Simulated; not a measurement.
# PtRb2Br6Cl, a composed functional +U: a self-consistent calculation at fixed positions

Program: an electronic-structure code (development build), plane waves with its own PAW datasets. The cell is a crystal's, with a point defect. It was generated, and needn't be a real material.

## Input

Lengths are in Å, energies in eV and positions fractional. Keys for the starting density, mixing and convergence are left out.

```yaml
crystal:
  lattice:
    - [0.012671, 5.217457, 5.22685]
    - [5.210046, 0.009082, 5.230439]
    - [5.224998, 5.235998, -0.00587]
  atoms:
    - { symbol: Pt, position: [0.002818, 0.977984, 0.008397] }
    - { symbol: Rb, position: [0.249763, 0.25545, 0.24918] }
    - { symbol: Rb, position: [0.734139, 0.735896, 0.762983] }
    - { symbol: Br, position: [0.789804, 0.216468, 0.201989] }
    - { symbol: Br, position: [0.227328, 0.757831, 0.23355] }
    - { symbol: Br, position: [0.225425, 0.771412, 0.766157] }
    - { symbol: Br, position: [0.773421, 0.220036, 0.777928] }
    - { symbol: Br, position: [0.239021, 0.224418, 0.765884] }
    - { symbol: Br, position: [0.773489, 0.774591, 0.214791] }
    - { symbol: Cl, position: [0.607445, 0.482836, 0.41299] }
kpoints:
  mp_grid: { grid: [3, 3, 3], shift: [0.0, 0.5, 0.5] }
magnetization:
  spin_polarized: false
scf:
  occupations: { method: gaussian, width: 0.1025 }
  lower_state_search: "off"
hamiltonian:
  pseudopotentials: { kind: paw }
  xc: { exchange: r2scan, correlation: pbe }
  hubbard:
    projectors: all-electron-ortho-atomic
    sites: [{ species: Br, l: p, u_eff: 2.6 }]
basis:
  ecutwfc: 500
```

## Result

- Free energy: -36932.7323 eV per cell, -3693.2732 eV per atom (its zero depends on the PAW datasets)
- Energy extrapolated to zero smearing: -36932.7199 eV per cell
- Valence electrons: 85
- k-points at the start of the run: 14
- Spin: not polarised

Electrons near each atom are the smooth valence density's integral over a sphere (radii in Å: Pt 1.40, Rb 1.40, Br 1.40, Cl 1.28). The spheres may overlap, only waves up to 11 Å⁻¹ are summed, and the values aren't ionic charges.

| Atom | Electrons |
|---|---|
| Pt 1 | 17.54 |
| Rb 2 | 7.45 |
| Rb 3 | 7.45 |
| Br 4 | 6.41 |
| Br 5 | 6.29 |
| Br 6 | 6.30 |
| Br 7 | 6.25 |
| Br 8 | 6.15 |
| Br 9 | 6.38 |
| Cl 10 | 6.15 |

Eigenvalues of the Hubbard occupation matrices (for one spin):

- Br 4 4p: 0.69 0.98 0.98
- Br 5 4p: 0.76 0.98 0.98
- Br 6 4p: 0.78 0.98 0.98
- Br 7 4p: 0.75 0.98 0.98
- Br 8 4p: 0.77 0.98 0.98
- Br 9 4p: 0.65 0.97 0.98

Long-wave Fourier components of the smooth valence density, as its integral over the cell times exp(-iG·r), in electrons:

| h k l | d, Å | Re | Im |
|---|---|---|---|
| 0 0 1 | 6.045 | 16.8 | -3.45 |
| 1 1 1 | 6.036 | 15.6 | 1.44 |
| 0 1 0 | 6.021 | 13.7 | 1.63 |
| 1 0 0 | 6.016 | 15.4 | 3.03 |
| 1 1 0 | 5.232 | 17.3 | -1.22 |
| 1 0 1 | 5.222 | 17.9 | -0.75 |
| 0 1 1 | 5.211 | 17.3 | 4.44 |
| 0 1 -1 | 3.699 | 19.4 | 0.36 |
| 1 1 2 | 3.699 | 19.7 | 1.68 |
| 1 0 -1 | 3.693 | 17.5 | -0.65 |
| 2 1 1 | 3.693 | 18.8 | -1.01 |
| 1 2 1 | 3.691 | 19.8 | 3.28 |
| 1 -1 0 | 3.679 | 18.7 | -3.91 |
| 1 1 -1 | 3.157 | 7.59 | 5.34 |

This state isn't known to be the ground state.
